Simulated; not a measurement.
# V2O2Cl2, r2SCAN0: a self-consistent calculation at fixed positions

Program: an electronic-structure code (development build), plane waves with its own PAW datasets. The cell is a known structure type with other elements put in, at an estimated volume. It was generated, and needn't be a real material.

## Input

Lengths are in Å, energies in eV and positions fractional. Keys for the starting density, mixing and convergence are left out.

```yaml
crystal:
  lattice:
    - [3.578544, 0.0, 0.0]
    - [0.0, 3.568658, 0.0]
    - [0.0, 0.0, 7.582164]
  atoms:
    - { symbol: V, position: [0.0, 0.5, 0.07], spin: 2.0 }
    - { symbol: V, position: [0.5, 0.0, 0.93], spin: 2.0 }
    - { symbol: O, position: [0.0, 0.0, 0.94] }
    - { symbol: O, position: [0.5, 0.5, 0.06] }
    - { symbol: Cl, position: [0.0, 0.0, 0.3] }
    - { symbol: Cl, position: [0.5, 0.5, 0.7] }
kpoints:
  mp_grid: { grid: [5, 5, 3], shift: [0, 0, 0] }
magnetization:
  spin_polarized: true
scf:
  occupations: { method: gaussian, width: 0.0929 }
hamiltonian:
  pseudopotentials: { kind: paw }
  xc: r2scan0
basis:
  ecutwfc: 500
```

## Result

- Free energy: -9140.6310 eV per cell, -1523.4385 eV per atom (its zero depends on the PAW datasets)
- Energy extrapolated to zero smearing: -9140.6310 eV per cell
- Valence electrons: 52
- k-points at the start of the run: 18
- Spin: collinear
- Total spin moment of the cell: about 0.0 μB

Electrons near each atom are the smooth valence density's integral over a sphere (radii in Å: V 1.40, O 0.95, Cl 1.28). The spheres may overlap, only waves up to 11 Å⁻¹ are summed, and the values aren't ionic charges. The spin moments are the program's own, from other spheres that don't overlap.

| Atom | Electrons | Spin moment, μB |
|---|---|---|
| V 1 | 13.29 | 1.37 |
| V 2 | 13.29 | -1.37 |
| O 3 | 6.01 | 0.00 |
| O 4 | 6.01 | 0.00 |
| Cl 5 | 6.26 | -0.02 |
| Cl 6 | 6.26 | 0.02 |

Long-wave Fourier components of the smooth valence density, as its integral over the cell times exp(-iG·r), in electrons:

| h k l | d, Å | Re | Im |
|---|---|---|---|
| 0 0 1 | 7.582 | 28.1 | 0.00 |
| 0 0 2 | 3.791 | 12.0 | 0.00 |
| 1 0 1 | 3.236 | 0.00 | -11.2 |
| 1 0 -1 | 3.236 | 0.00 | 11.2 |
| 0 1 1 | 3.229 | 0.00 | 3.35 |
| 0 1 -1 | 3.229 | 0.00 | -3.35 |
| 1 0 2 | 2.602 | 0.00 | -2.76 |
| 1 0 -2 | 2.602 | 0.00 | 2.76 |
| 0 1 2 | 2.599 | 0.00 | 20.2 |
| 0 1 -2 | 2.599 | 0.00 | -20.2 |
| 0 0 3 | 2.527 | 11.2 | 0.00 |
| 1 1 0 | 2.527 | -1.17 | 0.00 |
| 1 -1 0 | 2.527 | -1.17 | 0.00 |
| 1 1 1 | 2.397 | -6.74 | 0.00 |

This state isn't known to be the ground state. A hybrid can settle in a wrong state on a partly filled d or f shell, so these values are doubtful.
